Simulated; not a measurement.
# RbZn4As3, revPBE: a self-consistent calculation at fixed positions

Program: an electronic-structure code (development build), plane waves with its own PAW datasets. The cell is a known structure type with other elements put in, at an estimated volume, with no exact symmetry. It was generated, and needn't be a real material.

## Input

Lengths are in Å, energies in eV and positions fractional. Keys for the starting density, mixing and convergence are left out.

```yaml
crystal:
  lattice:
    - [4.20477609, -0.01712166, -0.00640105]
    - [-0.01712166, 4.19325623, 0.03125853]
    - [-0.01587884, 0.07753602, 10.52290384]
  atoms:
    - { symbol: Rb, position: [0.973375, 0.05225, 0.493035] }
    - { symbol: Zn, position: [0.978892, 0.539086, 0.15549] }
    - { symbol: Zn, position: [0.493451, 0.970031, 0.156084] }
    - { symbol: Zn, position: [0.011448, 0.47674, 0.845143] }
    - { symbol: Zn, position: [0.485656, 0.987199, 0.839704] }
    - { symbol: As, position: [0.514819, 0.477051, 0.262067] }
    - { symbol: As, position: [0.525311, 0.439394, 0.720017] }
    - { symbol: As, position: [0.976584, 0.971198, 0.988376] }
kpoints:
  mp_grid: { grid: [4, 4, 2], shift: [0.0, 0.0, 0.5] }
magnetization:
  spin_polarized: false
scf:
  occupations: { method: fermi_dirac }
  lower_state_search: "off"
hamiltonian:
  pseudopotentials: { kind: paw }
  xc: revpbe
basis:
  ecutwfc: 420
```

## Result

- Free energy: -31146.1165 eV per cell, -3893.2646 eV per atom (its zero depends on the PAW datasets)
- Energy extrapolated to zero smearing: -31146.1082 eV per cell
- Valence electrons: 102
- k-points at the start of the run: 16
- Spin: not polarised

Electrons near each atom are the smooth valence density's integral over a sphere (radii in Å: Rb 1.40, Zn 1.40, As 1.40). The spheres may overlap, only waves up to 11 Å⁻¹ are summed, and the values aren't ionic charges.

| Atom | Electrons |
|---|---|
| Rb 1 | 7.46 |
| Zn 2 | 11.42 |
| Zn 3 | 11.38 |
| Zn 4 | 11.34 |
| Zn 5 | 11.40 |
| As 6 | 14.37 |
| As 7 | 14.26 |
| As 8 | 14.27 |

Long-wave Fourier components of the smooth valence density, as its integral over the cell times exp(-iG·r), in electrons:

| h k l | d, Å | Re | Im |
|---|---|---|---|
| 0 0 1 | 10.522 | 28.0 | 0.66 |
| 0 0 2 | 5.261 | -21.7 | -0.56 |
| 1 0 0 | 4.205 | -6.56 | 5.11 |
| 0 1 0 | 4.193 | -5.80 | -2.41 |
| 0 1 1 | 3.915 | 15.4 | 8.38 |
| 1 0 -1 | 3.908 | 8.36 | -0.78 |
| 1 0 1 | 3.901 | 10.7 | 0.81 |
| 0 1 -1 | 3.875 | 2.80 | 5.11 |
| 0 0 3 | 3.507 | -21.3 | 2.58 |
| 0 1 2 | 3.303 | 36.6 | 8.09 |
| 1 0 -2 | 3.289 | 33.8 | -4.49 |
| 1 0 2 | 3.280 | 38.2 | 4.53 |
| 0 1 -2 | 3.256 | 30.9 | 0.69 |
| 1 -1 0 | 2.981 | -0.47 | -6.10 |

This state isn't known to be the ground state.
